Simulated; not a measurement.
# KCrF6Hg2, PBEsol with spin-orbit coupling: a self-consistent calculation at fixed positions

Program: an electronic-structure code (development build), plane waves with its own PAW datasets. The cell is a known structure type with other elements put in, at an estimated volume. It was generated, and needn't be a real material.

## Input

Lengths are in Å, energies in eV and positions fractional. Keys for the starting density, mixing and convergence are left out.

```yaml
crystal:
  lattice:
    - [0.0, 4.235333, 4.235333]
    - [4.235333, 0.0, 4.235333]
    - [4.235333, 4.235333, 0.0]
  atoms:
    - { symbol: K, position: [0.5, 0.5, 0.5] }
    - { symbol: Cr, position: [0.0, 0.0, 0.0] }
    - { symbol: F, position: [0.785, 0.215, 0.215] }
    - { symbol: F, position: [0.215, 0.785, 0.215] }
    - { symbol: F, position: [0.215, 0.785, 0.785] }
    - { symbol: F, position: [0.785, 0.215, 0.785] }
    - { symbol: F, position: [0.215, 0.215, 0.785] }
    - { symbol: F, position: [0.785, 0.785, 0.215] }
    - { symbol: Hg, position: [0.25, 0.25, 0.25] }
    - { symbol: Hg, position: [0.75, 0.75, 0.75] }
kpoints:
  mp_grid: { grid: [4, 4, 4], shift: [0.0, 0.0, 0.0] }
magnetization:
  noncollinear: true
  spin_orbit: true
scf:
  occupations: { method: fermi_dirac, width: 0.0112 }
hamiltonian:
  pseudopotentials: { kind: paw_fr }
  xc: pbesol
basis:
  ecutwfc: 420
```

## Result

- Free energy: -37085.3324 eV per cell, -3708.5332 eV per atom (its zero depends on the PAW datasets)
- Energy extrapolated to zero smearing: -37085.3290 eV per cell
- Valence electrons: 105
- k-points at the start of the run: 8
- Spin: spinor wavefunctions, with every site's spin moment under 0.01 μB

Electrons near each atom are the smooth valence density's integral over a sphere (radii in Å: K 1.40, Cr 1.40, F 0.96, Hg 1.40). The spheres may overlap, only waves up to 11 Å⁻¹ are summed, and the values aren't ionic charges.

| Atom | Electrons |
|---|---|
| K 1 | 7.99 |
| Cr 2 | 15.42 |
| F 3 | 6.68 |
| F 4 | 6.68 |
| F 5 | 6.68 |
| F 6 | 6.68 |
| F 7 | 6.68 |
| F 8 | 6.68 |
| Hg 9 | 18.42 |
| Hg 10 | 18.42 |

Long-wave Fourier components of the smooth valence density, as its integral over the cell times exp(-iG·r), in electrons:

| h k l | d, Å | Re | Im |
|---|---|---|---|
| 0 0 1 | 4.891 | 12.9 | 0.00 |
| 0 1 0 | 4.891 | 12.9 | 0.00 |
| 1 0 0 | 4.891 | 12.9 | 0.00 |
| 1 1 1 | 4.891 | 12.9 | 0.00 |
| 0 1 1 | 4.235 | -0.18 | 0.00 |
| 1 0 1 | 4.235 | -0.18 | 0.00 |
| 1 1 0 | 4.235 | -0.18 | 0.00 |
| 0 1 -1 | 2.995 | 30.4 | 0.00 |
| 1 0 -1 | 2.995 | 30.4 | 0.00 |
| 1 1 2 | 2.995 | 30.4 | 0.00 |
| 1 2 1 | 2.995 | 30.4 | 0.00 |
| 1 -1 0 | 2.995 | 30.4 | 0.00 |
| 2 1 1 | 2.995 | 30.4 | 0.00 |
| 0 1 2 | 2.554 | 2.14 | 0.00 |

A later search on this cell and these settings reached a state 60 meV per atom lower, so the state above isn't the ground state.
